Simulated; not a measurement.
# Sm2Cl4, PBE +U: a self-consistent calculation at fixed positions

Program: an electronic-structure code (development build), plane waves with its own PAW datasets. The cell is a known structure type with other elements put in, at an estimated volume. It was generated, and needn't be a real material.

## Input

Lengths are in Å, energies in eV and positions fractional. Keys for the starting density, mixing and convergence are left out.

```yaml
crystal:
  lattice:
    - [3.40605181, 3.40605181, 0.0]
    - [-3.40605181, 3.40605181, 0.0]
    - [0.0, 0.0, 6.81210362]
  atoms:
    - { symbol: Sm, position: [0.0, 0.0, 0.0], spin: 6.0 }
    - { symbol: Sm, position: [0.5, 0.5, 0.5], spin: 6.0 }
    - { symbol: Cl, position: [0.5, 0.0, 0.25] }
    - { symbol: Cl, position: [0.0, 0.5, 0.75] }
    - { symbol: Cl, position: [0.5, 0.0, 0.75] }
    - { symbol: Cl, position: [0.0, 0.5, 0.25] }
kpoints:
  mp_grid: { grid: [4, 4, 3], shift: [0.5, 0.5, 0.0] }
magnetization:
  spin_polarized: true
scf:
  occupations: { method: fermi_dirac }
hamiltonian:
  pseudopotentials: { kind: paw }
  xc: pbe
  hubbard:
    projectors: all-electron-ortho-atomic
    sites: [{ species: Sm, l: f, u_eff: 5.96 }]
basis:
  ecutwfc: 420
```

## Result

- Free energy: -20820.5584 eV per cell, -3470.0931 eV per atom (its zero depends on the PAW datasets)
- Energy extrapolated to zero smearing: -20820.5584 eV per cell
- Valence electrons: 60
- k-points at the start of the run: 6
- Spin: collinear
- Total spin moment of the cell: about 12.0 μB

Electrons near each atom are the smooth valence density's integral over a sphere (radii in Å: Sm 1.40, Cl 1.28). The spheres may overlap, only waves up to 11 Å⁻¹ are summed, and the values aren't ionic charges. The spin moments are the program's own, from other spheres that don't overlap.

| Atom | Electrons | Spin moment, μB |
|---|---|---|
| Sm 1 | 13.79 | 5.88 |
| Sm 2 | 13.79 | 5.88 |
| Cl 3 | 6.29 | -0.01 |
| Cl 4 | 6.29 | -0.01 |
| Cl 5 | 6.29 | -0.01 |
| Cl 6 | 6.29 | -0.01 |

Long-wave Fourier components of the smooth valence density, as the integral over the cell of the density times exp(-iG·r), in electrons:

| h k l | d, Å | Re | Im |
|---|---|---|---|
| 0 1 1 | 3.933 | 21.8 | 0.00 |
| 0 1 -1 | 3.933 | 21.8 | 0.00 |
| 1 0 1 | 3.933 | 21.8 | 0.00 |
| 1 0 -1 | 3.933 | 21.8 | 0.00 |
| 0 0 2 | 3.406 | 3.06 | 0.00 |
| 1 1 0 | 3.406 | 3.06 | 0.00 |
| 1 -1 0 | 3.406 | 3.06 | 0.00 |
| 0 2 0 | 2.408 | 23.6 | 0.00 |
| 1 1 2 | 2.408 | 23.6 | 0.00 |
| 1 1 -2 | 2.408 | 23.6 | 0.00 |
| 1 -1 2 | 2.408 | 23.6 | 0.00 |
| 1 -1 -2 | 2.408 | 23.6 | 0.00 |
| 2 0 0 | 2.408 | 23.6 | 0.00 |
| 0 1 3 | 2.054 | 11.1 | 0.00 |

This state isn't known to be the ground state. An open f shell has many self-consistent states, and a run often ends in a higher one.
